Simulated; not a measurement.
# PdHgCl6Cs2, PBE: a self-consistent calculation at fixed positions

Program: an electronic-structure code (development build), plane waves with its own PAW datasets. The cell is disordered. It was generated, and needn't be a real material.

## Input

Lengths are in Å, energies in eV and positions fractional. Keys for the starting density, mixing and convergence are left out.

```yaml
crystal:
  lattice:
    - [6.285459, -0.844229, -0.349872]
    - [1.123629, 6.662584, 0.446841]
    - [-0.118591, -0.966709, 7.759758]
  atoms:
    - { symbol: Pd, position: [0.815651, 0.23486, 0.493681] }
    - { symbol: Hg, position: [0.20131, 0.338062, 0.318092] }
    - { symbol: Cl, position: [0.933535, 0.636847, 0.415715] }
    - { symbol: Cl, position: [0.538255, 0.19039, 0.750411] }
    - { symbol: Cs, position: [0.356235, 0.83508, 0.235755] }
    - { symbol: Cs, position: [0.623869, 0.692834, 0.750857] }
    - { symbol: Cl, position: [0.926867, 0.282462, 0.888893] }
    - { symbol: Cl, position: [0.189993, 0.375658, 0.672032] }
    - { symbol: Cl, position: [0.37326, 0.364677, 0.007182] }
    - { symbol: Cl, position: [0.714172, 0.192113, 0.138791] }
kpoints:
  mp_grid: { grid: [3, 3, 3], shift: [0.0, 0.0, 0.5] }
magnetization:
  spin_polarized: false
scf:
  occupations: { method: fermi_dirac }
  lower_state_search: "off"
hamiltonian:
  pseudopotentials: { kind: paw }
  xc: pbe
basis:
  ecutwfc: 420
```

## Result

- Free energy: -38608.3004 eV per cell, -3860.8300 eV per atom (its zero depends on the PAW datasets)
- Energy extrapolated to zero smearing: -38608.1852 eV per cell
- Valence electrons: 98
- k-points at the start of the run: 14
- Spin: not polarised

Electrons near each atom are the smooth valence density's integral over a sphere (radii in Å: Pd 1.40, Hg 1.40, Cl 1.28, Cs 1.40). The spheres may overlap, only waves up to 11 Å⁻¹ are summed, and the values aren't ionic charges.

| Atom | Electrons |
|---|---|
| Pd 1 | 16.87 |
| Hg 2 | 18.44 |
| Cl 3 | 6.18 |
| Cl 4 | 6.15 |
| Cs 5 | 6.68 |
| Cs 6 | 6.69 |
| Cl 7 | 6.07 |
| Cl 8 | 6.11 |
| Cl 9 | 6.14 |
| Cl 10 | 6.10 |

Long-wave Fourier components of the smooth valence density, as its integral over the cell times exp(-iG·r), in electrons:

| h k l | d, Å | Re | Im |
|---|---|---|---|
| 0 0 1 | 7.797 | -16.9 | -9.79 |
| 0 1 0 | 6.757 | -16.1 | -41.0 |
| 1 0 0 | 6.340 | 4.73 | 0.03 |
| 0 1 -1 | 5.257 | 8.16 | 6.84 |
| 1 0 -1 | 5.048 | 0.91 | 1.31 |
| 0 1 1 | 4.968 | 0.16 | 9.35 |
| 1 0 1 | 4.799 | -29.8 | -13.0 |
| 1 1 0 | 4.687 | -6.94 | 2.16 |
| 1 -1 0 | 4.563 | -8.45 | 22.2 |
| 1 1 -1 | 4.162 | -1.02 | -2.04 |
| 1 -1 1 | 3.941 | 12.5 | -4.98 |
| 1 -1 -1 | 3.936 | 2.35 | -7.55 |
| 0 0 2 | 3.898 | -5.43 | 11.3 |
| 1 1 1 | 3.886 | 4.77 | 7.28 |

This state isn't known to be the ground state.
